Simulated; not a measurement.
# Li2Br4Rh2, LDA: a self-consistent calculation at fixed positions

Program: an electronic-structure code (development build), plane waves with its own PAW datasets. The cell is a known structure type with other elements put in, at an estimated volume. It was generated, and needn't be a real material.

## Input

Lengths are in Å, energies in eV and positions fractional. Keys for the starting density, mixing and convergence are left out.

```yaml
crystal:
  lattice:
    - [0.0, 3.97603546, 0.0]
    - [6.88790741, -1.98801773, 0.0]
    - [0.0, 0.0, -6.97354976]
  atoms:
    - { symbol: Li, position: [0.1029, 0.2058, 0.25] }
    - { symbol: Li, position: [0.8971, 0.7942, 0.75] }
    - { symbol: Br, position: [0.0, 0.0, 0.0] }
    - { symbol: Br, position: [0.0, 0.0, 0.5] }
    - { symbol: Br, position: [0.3038, 0.6076, 0.75] }
    - { symbol: Br, position: [0.6962, 0.3924, 0.25] }
    - { symbol: Rh, position: [0.6271, 0.2542, 0.75] }
    - { symbol: Rh, position: [0.3729, 0.7458, 0.25] }
kpoints:
  mp_grid: { grid: [5, 3, 3], shift: [0.0, 0.0, 0.0] }
magnetization:
  spin_polarized: false
scf:
  occupations: { method: tetrahedron }
  lower_state_search: "off"
hamiltonian:
  pseudopotentials: { kind: paw }
  xc: lda
basis:
  ecutwfc: 420
```

## Result

- Free energy: -23734.2946 eV per cell, -2966.7868 eV per atom (its zero depends on the PAW datasets)
- Valence electrons: 68
- k-points at the start of the run: 16
- Spin: not polarised

Electrons near each atom are the smooth valence density's integral over a sphere (radii in Å: Li 1.40, Br 1.40, Rh 1.40). The spheres may overlap, only waves up to 11 Å⁻¹ are summed, and the values aren't ionic charges.

| Atom | Electrons |
|---|---|
| Li 1 | 3.37 |
| Li 2 | 3.37 |
| Br 3 | 6.03 |
| Br 4 | 6.03 |
| Br 5 | 6.02 |
| Br 6 | 6.02 |
| Rh 7 | 15.60 |
| Rh 8 | 15.60 |

Long-wave Fourier components of the smooth valence density, as its integral over the cell times exp(-iG·r), in electrons:

| h k l | d, Å | Re | Im |
|---|---|---|---|
| 0 1 0 | 6.888 | 3.16 | 0.00 |
| 0 1 1 | 4.901 | 17.2 | 0.00 |
| 0 1 -1 | 4.901 | -17.2 | 0.00 |
| 1 0 0 | 3.820 | -8.88 | 0.00 |
| 1 -1 0 | 3.820 | -8.87 | 0.00 |
| 0 0 2 | 3.487 | -27.8 | 0.00 |
| 0 2 0 | 3.444 | -18.4 | 0.00 |
| 1 0 1 | 3.350 | -12.5 | 0.00 |
| 1 0 -1 | 3.350 | 12.5 | 0.00 |
| 1 -1 1 | 3.350 | 12.5 | 0.00 |
| 1 -1 -1 | 3.350 | -12.5 | 0.00 |
| 0 1 2 | 3.111 | 10.3 | 0.00 |
| 0 1 -2 | 3.111 | 10.3 | 0.00 |
| 0 2 1 | 3.088 | 2.76 | 0.00 |

This state isn't known to be the ground state.
